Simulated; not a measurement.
# S4Gd2Au2, PBE: a self-consistent calculation at fixed positions

Program: an electronic-structure code (development build), plane waves with its own PAW datasets. The cell is a known structure type with other elements put in, at an estimated volume. It was generated, and needn't be a real material.

## Input

Lengths are in Å, energies in eV and positions fractional. Keys for the starting density, mixing and convergence are left out.

```yaml
crystal:
  lattice:
    - [0.0, 7.79733, 0.0]
    - [7.79733, 0.0, 0.0]
    - [3.898665, 3.898665, -6.059723]
  atoms:
    - { symbol: S, position: [0.77, 0.77, 0.46] }
    - { symbol: S, position: [0.52, 0.02, 0.96] }
    - { symbol: Gd, position: [0.0, 0.0, 0.0] }
    - { symbol: Gd, position: [0.75, 0.25, 0.5] }
    - { symbol: Au, position: [0.54, 0.54, 0.92] }
    - { symbol: Au, position: [0.29, 0.79, 0.42] }
    - { symbol: S, position: [0.23, 0.23, 0.54] }
    - { symbol: S, position: [0.98, 0.48, 0.04] }
kpoints:
  mp_grid: { grid: [3, 3, 3], shift: [0.0, 0.0, 0.5] }
magnetization:
  spin_polarized: false
scf:
  occupations: { method: fermi_dirac }
  lower_state_search: "off"
hamiltonian:
  pseudopotentials: { kind: paw }
  xc: pbe
basis:
  ecutwfc: 420
```

## Result

- Free energy: -48556.3517 eV per cell, -6069.5440 eV per atom (its zero depends on the PAW datasets)
- Energy extrapolated to zero smearing: -48555.4167 eV per cell
- Valence electrons: 98
- k-points at the start of the run: 6
- Spin: not polarised

Electrons near each atom are the smooth valence density's integral over a sphere (radii in Å: S 1.32, Gd 1.40, Au 1.40). The spheres may overlap, only waves up to 11 Å⁻¹ are summed, and the values aren't ionic charges.

| Atom | Electrons |
|---|---|
| S 1 | 5.05 |
| S 2 | 5.05 |
| Gd 3 | 15.63 |
| Gd 4 | 15.63 |
| Au 5 | 17.46 |
| Au 6 | 17.46 |
| S 7 | 5.04 |
| S 8 | 5.04 |

Long-wave Fourier components of the smooth valence density, as its integral over the cell times exp(-iG·r), in electrons:

| h k l | d, Å | Re | Im |
|---|---|---|---|
| 0 1 0 | 6.557 | 4.38 | 4.00 |
| 1 0 0 | 6.557 | -4.00 | 4.38 |
| 0 1 1 | 6.557 | 4.38 | -4.00 |
| 1 0 1 | 6.557 | -4.00 | -4.38 |
| 1 1 0 | 4.078 | 35.7 | -14.0 |
| 1 -1 1 | 4.078 | 35.7 | 14.0 |
| 1 -1 -1 | 4.078 | 35.7 | -14.0 |
| 1 1 2 | 4.078 | 35.7 | 14.0 |
| 0 2 1 | 3.899 | 68.3 | 0.00 |
| 2 0 1 | 3.899 | 68.3 | 0.00 |
| 0 1 2 | 3.587 | -9.83 | -8.61 |
| 0 1 -1 | 3.587 | -9.83 | 8.61 |
| 1 0 2 | 3.587 | 8.61 | -9.83 |
| 1 0 -1 | 3.587 | 8.61 | 9.83 |

This state isn't known to be the ground state.
